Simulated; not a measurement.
# Ge2Cl6Rb2, HSE06: a self-consistent calculation at fixed positions

Program: an electronic-structure code (development build), plane waves with its own PAW datasets. The cell matches entry 7221358 of the Crystallography Open Database, at 1.038 times its volume per atom.

## Input

Lengths are in Å, energies in eV and positions fractional. Keys for the starting density, mixing and convergence are left out.

```yaml
crystal:
  lattice:
    - [8.088149, 0.0, 0.0]
    - [0.0, 7.028022, 0.0]
    - [-1.652208, 0.0, 5.63551]
  atoms:
    - { symbol: Ge, position: [0.1205, 0.25, 0.0738] }
    - { symbol: Ge, position: [0.8795, 0.75, 0.9262] }
    - { symbol: Cl, position: [0.1256, 0.25, 0.6761] }
    - { symbol: Cl, position: [0.8744, 0.75, 0.3239] }
    - { symbol: Cl, position: [0.3233, 0.0062, 0.1878] }
    - { symbol: Cl, position: [0.6767, 0.5062, 0.8122] }
    - { symbol: Cl, position: [0.6767, 0.9938, 0.8122] }
    - { symbol: Cl, position: [0.3233, 0.4938, 0.1878] }
    - { symbol: Rb, position: [0.7057, 0.25, 0.3257] }
    - { symbol: Rb, position: [0.2943, 0.75, 0.6743] }
kpoints:
  mp_grid: { grid: [1, 2, 2], shift: [0, 0, 0] }
magnetization:
  spin_polarized: false
scf:
  occupations: { method: gaussian, width: 0.0388 }
hamiltonian:
  pseudopotentials: { kind: paw }
  xc: hse06
basis:
  ecutwfc: 420
```

## Result

The hybrid ran on the mesh above. Its free energy and density were then corrected to a 3×3×3 mesh, by adding the change that a PBE run showed between the two meshes.

- Free energy: -21625.7089 eV per cell, -2162.5709 eV per atom (its zero depends on the PAW datasets)
- Valence electrons: 88
- k-points at the start of the run: 4
- Spin: not polarised

Electrons near each atom are the smooth valence density's integral over a sphere (radii in Å: Ge 1.40, Cl 1.28, Rb 1.40). The spheres may overlap, only waves up to 11 Å⁻¹ are summed, and the values aren't ionic charges.

| Atom | Electrons |
|---|---|
| Ge 1 | 12.69 |
| Ge 2 | 12.69 |
| Cl 3 | 6.23 |
| Cl 4 | 6.23 |
| Cl 5 | 6.24 |
| Cl 6 | 6.24 |
| Cl 7 | 6.24 |
| Cl 8 | 6.24 |
| Rb 9 | 7.43 |
| Rb 10 | 7.43 |

Long-wave Fourier components of the smooth valence density, as its integral over the cell times exp(-iG·r), in electrons:

| h k l | d, Å | Re | Im |
|---|---|---|---|
| 1 0 0 | 7.761 | 12.2 | 0.00 |
| 0 0 1 | 5.636 | 19.1 | 0.00 |
| 1 0 -1 | 5.328 | 17.3 | 0.00 |
| 1 1 0 | 5.210 | -12.4 | 0.00 |
| 1 -1 0 | 5.210 | 12.4 | 0.00 |
| 0 1 1 | 4.397 | -12.3 | 0.00 |
| 0 1 -1 | 4.397 | 12.3 | 0.00 |
| 1 1 -1 | 4.246 | -18.1 | 0.00 |
| 1 -1 -1 | 4.246 | 18.1 | 0.00 |
| 1 0 1 | 4.051 | 2.31 | 0.00 |
| 2 0 0 | 3.881 | -19.3 | 0.00 |
| 2 0 -1 | 3.723 | -5.85 | 0.00 |
| 0 2 0 | 3.514 | -22.1 | 0.00 |
| 1 1 1 | 3.509 | -13.1 | 0.00 |

This state isn't known to be the ground state.
